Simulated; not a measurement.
# Nb2C4, PBEsol: a self-consistent calculation at fixed positions

Program: an electronic-structure code (development build), plane waves with its own PAW datasets. The cell is a known structure type with other elements put in, then strained and with its atoms displaced. It was generated, and needn't be a real material.

## Input

Lengths are in Å, energies in eV and positions fractional. Keys for the starting density, mixing and convergence are left out.

```yaml
crystal:
  lattice:
    - [0.030902, 3.117076, 3.092429]
    - [3.008229, 0.006484, 3.116847]
    - [3.019257, 3.152521, -0.004543]
  atoms:
    - { symbol: Nb, position: [0.99941, 0.958648, 0.074539] }
    - { symbol: Nb, position: [0.245618, 0.210296, 0.277003] }
    - { symbol: C, position: [0.633438, 0.631931, 0.633084] }
    - { symbol: C, position: [0.09761, 0.611185, 0.615986] }
    - { symbol: C, position: [0.619645, 0.616747, 0.153416] }
    - { symbol: C, position: [0.63296, 0.087307, 0.629364] }
kpoints:
  mp_grid: { grid: [5, 5, 5], shift: [0.0, 0.0, 0.5] }
magnetization:
  spin_polarized: false
scf:
  occupations: { method: gaussian, width: 0.0184 }
  lower_state_search: "off"
hamiltonian:
  pseudopotentials: { kind: paw }
  xc: pbesol
basis:
  ecutwfc: 420
```

## Result

- Free energy: -9965.3508 eV per cell, -1660.8918 eV per atom (its zero depends on the PAW datasets)
- Energy extrapolated to zero smearing: -9965.3505 eV per cell
- Valence electrons: 42
- k-points at the start of the run: 63
- Spin: not polarised

Electrons near each atom are the smooth valence density's integral over a sphere (radii in Å: Nb 1.40, C 1.06). The spheres may overlap, only waves up to 11 Å⁻¹ are summed, and the values aren't ionic charges.

| Atom | Electrons |
|---|---|
| Nb 1 | 11.87 |
| Nb 2 | 11.74 |
| C 3 | 3.57 |
| C 4 | 3.58 |
| C 5 | 3.49 |
| C 6 | 3.56 |

Long-wave Fourier components of the smooth valence density, as its integral over the cell times exp(-iG·r), in electrons:

| h k l | d, Å | Re | Im |
|---|---|---|---|
| 0 0 1 | 3.572 | 1.76 | -8.17 |
| 1 1 1 | 3.567 | 4.32 | 1.75 |
| 0 1 0 | 3.555 | 6.23 | -1.70 |
| 1 0 0 | 3.518 | 4.90 | -3.80 |
| 1 0 1 | 3.131 | -1.27 | -2.31 |
| 1 1 0 | 3.107 | -0.97 | -0.16 |
| 0 1 1 | 2.998 | -0.15 | -2.05 |
| 0 1 -1 | 2.216 | 7.45 | 4.28 |
| 2 1 1 | 2.195 | 8.67 | -0.65 |
| 1 1 2 | 2.180 | 7.53 | -1.74 |
| 1 2 1 | 2.164 | 8.10 | 1.92 |
| 1 -1 0 | 2.151 | 8.12 | -1.78 |
| 1 0 -1 | 2.150 | 7.88 | 2.39 |
| 1 0 2 | 1.890 | 4.93 | 1.31 |

This state isn't known to be the ground state.
